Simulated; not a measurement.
# CNH5, r2SCAN: a self-consistent calculation at fixed positions

Program: an electronic-structure code (development build), plane waves with its own PAW datasets. The system is an isolated atom, molecule or cluster in a periodic box.

## Input

Lengths are in Å, energies in eV and positions fractional. Keys for the starting density, mixing and convergence are left out.

```yaml
crystal:
  lattice:
    - [14.125071, 0.0, 0.0]
    - [0.0, 14.307645, 0.0]
    - [0.0, 0.0, 13.845371]
  atoms:
    - { symbol: C, position: [0.48890673, 0.450783786, 0.50389762] }
    - { symbol: "N", position: [0.565737264, 0.528390009, 0.491270902] }
    - { symbol: H, position: [0.418757555, 0.483121607, 0.497699213] }
    - { symbol: H, position: [0.485547221, 0.415949524, 0.572782825] }
    - { symbol: H, position: [0.488537489, 0.413413961, 0.451151735] }
    - { symbol: H, position: [0.581242445, 0.529854038, 0.427217175] }
    - { symbol: H, position: [0.532528298, 0.586586039, 0.521961045] }
kpoints:
  mp_grid: { grid: [1, 1, 1], shift: [0.0, 0.0, 0.0] }
magnetization:
  spin_polarized: false
scf:
  occupations: { method: fermi_dirac }
  lower_state_search: "off"
hamiltonian:
  pseudopotentials: { kind: paw }
  xc: r2scan
basis:
  ecutwfc: 500
```

## Result

- Free energy: -715.7772 eV per cell, -102.2539 eV per atom (its zero depends on the PAW datasets)
- Energy extrapolated to zero smearing: -715.7772 eV per cell
- Valence electrons: 14
- k-points at the start of the run: 1
- Spin: not polarised

Electrons near each atom are the smooth valence density's integral over a sphere (radii in Å: C 1.06, N 1.02, H 0.66). The spheres may overlap, only waves up to 11 Å⁻¹ are summed, and the values aren't ionic charges.

| Atom | Electrons |
|---|---|
| C 1 | 4.76 |
| N 2 | 5.44 |
| H 3 | 0.89 |
| H 4 | 0.90 |
| H 5 | 1.16 |
| H 6 | 1.18 |
| H 7 | 0.91 |

Long-wave Fourier components of the smooth valence density, as its integral over the cell times exp(-iG·r), in electrons:

| h k l | d, Å | Re | Im |
|---|---|---|---|
| 0 1 0 | 14.308 | -13.0 | -0.75 |
| 1 0 0 | 14.125 | -13.0 | 1.84 |
| 0 0 1 | 13.845 | -13.5 | -0.29 |
| 1 1 0 | 10.052 | 11.3 | -0.96 |
| 1 -1 0 | 10.052 | 12.8 | -2.59 |
| 0 1 1 | 9.950 | 12.7 | 0.99 |
| 0 1 -1 | 9.950 | 12.4 | 0.38 |
| 1 0 1 | 9.888 | 12.7 | -1.54 |
| 1 0 -1 | 9.888 | 12.2 | -2.00 |
| 1 1 1 | 8.134 | -11.3 | 0.73 |
| 1 1 -1 | 8.134 | -10.5 | 1.18 |
| 1 -1 1 | 8.134 | -12.4 | 2.18 |
| 1 -1 -1 | 8.134 | -12.2 | 2.74 |
| 0 2 0 | 7.154 | 10.5 | 1.17 |

This state isn't known to be the ground state.
